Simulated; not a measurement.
# Co4Ga4Er4, PBE: a self-consistent calculation at fixed positions

Program: an electronic-structure code (development build), plane waves with its own PAW datasets. The cell is strained, with displaced atoms. It was generated, and needn't be a real material.

## Input

Lengths are in Å, energies in eV and positions fractional. Keys for the starting density, mixing and convergence are left out.

```yaml
crystal:
  lattice:
    - [6.930433, -0.019735, 0.021677]
    - [-0.012312, 4.385445, 0.078891]
    - [0.021699, 0.126588, 6.962651]
  atoms:
    - { symbol: Co, position: [0.835676, 0.237624, 0.60494] }
    - { symbol: Co, position: [0.674407, 0.765209, 0.127148] }
    - { symbol: Co, position: [0.289926, 0.239423, 0.880462] }
    - { symbol: Co, position: [0.211711, 0.741478, 0.397842] }
    - { symbol: Ga, position: [0.140433, 0.221548, 0.581689] }
    - { symbol: Ga, position: [0.336443, 0.743822, 0.090369] }
    - { symbol: Ga, position: [0.635577, 0.263897, 0.932927] }
    - { symbol: Ga, position: [0.837753, 0.713927, 0.417171] }
    - { symbol: Er, position: [0.034577, 0.241976, 0.180673] }
    - { symbol: Er, position: [0.513436, 0.742744, 0.688763] }
    - { symbol: Er, position: [0.515426, 0.156311, 0.359053] }
    - { symbol: Er, position: [0.99479, 0.714635, 0.768307] }
kpoints:
  mp_grid: { grid: [3, 4, 3], shift: [0.5, 0.5, 0.0] }
magnetization:
  spin_polarized: false
scf:
  occupations: { method: fermi_dirac }
  lower_state_search: "off"
hamiltonian:
  pseudopotentials: { kind: paw }
  xc: pbe
basis:
  ecutwfc: 420
```

## Result

- Free energy: -83983.4824 eV per cell, -6998.6235 eV per atom (its zero depends on the PAW datasets)
- Energy extrapolated to zero smearing: -83982.3456 eV per cell
- Valence electrons: 208
- k-points at the start of the run: 18
- Spin: not polarised

Electrons near each atom are the smooth valence density's integral over a sphere (radii in Å: Co 1.39, Ga 1.40, Er 1.40). The spheres may overlap, only waves up to 11 Å⁻¹ are summed, and the values aren't ionic charges.

| Atom | Electrons |
|---|---|
| Co 1 | 17.01 |
| Co 2 | 16.72 |
| Co 3 | 16.70 |
| Co 4 | 16.79 |
| Ga 5 | 12.67 |
| Ga 6 | 12.31 |
| Ga 7 | 12.20 |
| Ga 8 | 12.41 |
| Er 9 | 20.06 |
| Er 10 | 20.12 |
| Er 11 | 20.16 |
| Er 12 | 20.21 |

Long-wave Fourier components of the smooth valence density, as its integral over the cell times exp(-iG·r), in electrons:

| h k l | d, Å | Re | Im |
|---|---|---|---|
| 0 0 1 | 6.959 | -11.9 | 2.86 |
| 1 0 0 | 6.930 | 0.22 | -3.39 |
| 1 0 1 | 4.926 | -12.3 | 0.57 |
| 1 0 -1 | 4.895 | -10.3 | -9.13 |
| 0 1 0 | 4.383 | 6.91 | 2.49 |
| 0 1 1 | 3.771 | -6.05 | -13.4 |
| 1 -1 0 | 3.714 | -6.55 | 8.04 |
| 1 1 0 | 3.695 | -15.2 | -10.4 |
| 0 1 -1 | 3.650 | -4.04 | 5.64 |
| 0 0 2 | 3.480 | -11.9 | -5.69 |
| 2 0 0 | 3.465 | 10.9 | -12.1 |
| 1 -1 -1 | 3.314 | 9.87 | -2.77 |
| 1 1 1 | 3.310 | -9.68 | 0.70 |
| 1 -1 1 | 3.240 | 23.5 | 11.0 |

This state isn't known to be the ground state.
